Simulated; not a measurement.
# VKNa2O2, HSE06: a self-consistent calculation at fixed positions

Program: an electronic-structure code (development build), plane waves with its own PAW datasets. The cell is a known structure type with other elements put in, at an estimated volume. It was generated, and needn't be a real material.

## Input

Lengths are in Å, energies in eV and positions fractional. Keys for the starting density, mixing and convergence are left out.

```yaml
crystal:
  lattice:
    - [0.0, 4.326059, 0.0]
    - [4.326059, 0.0, 0.0]
    - [2.16303, 2.16303, -5.444316]
  atoms:
    - { symbol: V, position: [0.0, 0.0, 0.0], spin: 2.0 }
    - { symbol: K, position: [0.581, 0.581, 0.838] }
    - { symbol: Na, position: [0.266, 0.766, 0.468] }
    - { symbol: Na, position: [0.766, 0.266, 0.468] }
    - { symbol: O, position: [0.833, 0.833, 0.334] }
    - { symbol: O, position: [0.159, 0.159, 0.682] }
kpoints:
  mp_grid: { grid: [3, 3, 2], shift: [0, 0, 0] }
magnetization:
  spin_polarized: true
scf:
  occupations: { method: gaussian, width: 0.0244 }
hamiltonian:
  pseudopotentials: { kind: paw }
  xc: hse06
basis:
  ecutwfc: 420
```

## Result

The hybrid ran on the mesh above. Its free energy and density were then corrected to a 5×5×4 mesh, by adding the change that a PBE run showed between the two meshes.

- Free energy: -8559.5426 eV per cell, -1426.5904 eV per atom (its zero depends on the PAW datasets)
- Valence electrons: 52
- k-points at the start of the run: 8
- Spin: collinear
- Total spin moment of the cell: about 2.0 μB

Electrons near each atom are the smooth valence density's integral over a sphere (radii in Å: V 1.40, K 1.40, Na 1.40, O 0.95). The spheres may overlap, only waves up to 11 Å⁻¹ are summed, and the values aren't ionic charges. The spin moments are the program's own, from other spheres that don't overlap.

| Atom | Electrons | Spin moment, μB |
|---|---|---|
| V 1 | 13.04 | 1.28 |
| K 2 | 7.93 | 0.01 |
| Na 3 | 8.44 | 0.00 |
| Na 4 | 8.44 | 0.00 |
| O 5 | 5.74 | -0.06 |
| O 6 | 5.75 | -0.06 |

Long-wave Fourier components of the smooth valence density, as its integral over the cell times exp(-iG·r), in electrons:

| h k l | d, Å | Re | Im |
|---|---|---|---|
| 0 0 1 | 5.444 | -5.81 | 3.18 |
| 0 1 0 | 4.020 | 9.92 | 3.22 |
| 0 1 1 | 4.020 | 9.92 | -3.22 |
| 1 0 0 | 4.020 | 9.92 | 3.22 |
| 1 0 1 | 4.020 | 9.92 | -3.22 |
| 1 1 1 | 3.059 | 9.22 | 0.00 |
| 1 -1 0 | 3.059 | 9.23 | 0.00 |
| 1 0 -1 | 2.780 | -0.97 | 4.02 |
| 0 1 2 | 2.780 | -0.97 | -4.02 |
| 0 1 -1 | 2.780 | -0.97 | 4.02 |
| 1 0 2 | 2.780 | -0.97 | -4.02 |
| 0 0 2 | 2.722 | 12.8 | 9.68 |
| 1 1 0 | 2.667 | 18.4 | -6.58 |
| 1 1 2 | 2.667 | 18.4 | 6.58 |

This state isn't known to be the ground state. A hybrid can settle in a wrong state on a partly filled d or f shell, so these values are doubtful.
